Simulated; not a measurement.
# Al4O6, r2SCAN: a self-consistent calculation at fixed positions

Program: an electronic-structure code (development build), plane waves with its own PAW datasets. The cell matches entry 9007635 of the Crystallography Open Database, at 0.997 times its volume per atom.

## Input

Lengths are in Å, energies in eV and positions fractional. Keys for the starting density, mixing and convergence are left out.

```yaml
crystal:
  lattice:
    - [2.41934343, 1.39680623, 4.41847827]
    - [-2.41934343, 1.39680623, 4.41847827]
    - [0.0, -2.79361246, 4.41847827]
  atoms:
    - { symbol: Al, position: [0.3533, 0.3533, 0.3533] }
    - { symbol: Al, position: [0.1467, 0.1467, 0.1467] }
    - { symbol: Al, position: [0.6467, 0.6467, 0.6467] }
    - { symbol: Al, position: [0.8533, 0.8533, 0.8533] }
    - { symbol: O, position: [0.557, 0.943, 0.25] }
    - { symbol: O, position: [0.25, 0.557, 0.943] }
    - { symbol: O, position: [0.943, 0.25, 0.557] }
    - { symbol: O, position: [0.443, 0.057, 0.75] }
    - { symbol: O, position: [0.75, 0.443, 0.057] }
    - { symbol: O, position: [0.057, 0.75, 0.443] }
kpoints:
  mp_grid: { grid: [5, 5, 5], shift: [0.5, 0.5, 0.5] }
magnetization:
  spin_polarized: false
scf:
  occupations: { method: fermi_dirac }
  lower_state_search: "off"
hamiltonian:
  pseudopotentials: { kind: paw }
  xc: r2scan
basis:
  ecutwfc: 500
```

## Result

- Free energy: -5590.4304 eV per cell, -559.0430 eV per atom (its zero depends on the PAW datasets)
- Energy extrapolated to zero smearing: -5590.4304 eV per cell
- Valence electrons: 48
- k-points at the start of the run: 19
- Spin: not polarised

Electrons near each atom are the smooth valence density's integral over a sphere (radii in Å: Al 1.40, O 0.95). The spheres may overlap, only waves up to 11 Å⁻¹ are summed, and the values aren't ionic charges.

| Atom | Electrons |
|---|---|
| Al 1 | 3.51 |
| Al 2 | 3.51 |
| Al 3 | 3.51 |
| Al 4 | 3.51 |
| O 5 | 5.91 |
| O 6 | 5.91 |
| O 7 | 5.91 |
| O 8 | 5.91 |
| O 9 | 5.91 |
| O 10 | 5.91 |

Long-wave Fourier components of the smooth valence density, as its integral over the cell times exp(-iG·r), in electrons:

| h k l | d, Å | Re | Im |
|---|---|---|---|
| 1 1 0 | 3.542 | -3.76 | 0.00 |
| 0 1 1 | 3.542 | -3.76 | 0.00 |
| 1 0 1 | 3.542 | -3.76 | 0.00 |
| 1 2 1 | 2.599 | 1.87 | 0.00 |
| 2 1 1 | 2.599 | 1.87 | 0.00 |
| 1 1 2 | 2.599 | 1.87 | 0.00 |
| 0 1 -1 | 2.419 | -10.9 | 0.00 |
| 1 0 -1 | 2.419 | -10.9 | 0.00 |
| 1 -1 0 | 2.419 | -10.9 | 0.00 |
| 2 2 2 | 2.209 | -21.1 | 0.00 |
| 0 2 1 | 2.122 | 17.0 | 0.00 |
| 1 2 0 | 2.122 | -17.0 | 0.00 |
| 2 0 1 | 2.122 | -17.0 | 0.00 |
| 2 1 0 | 2.122 | 17.0 | 0.00 |

This state isn't known to be the ground state.
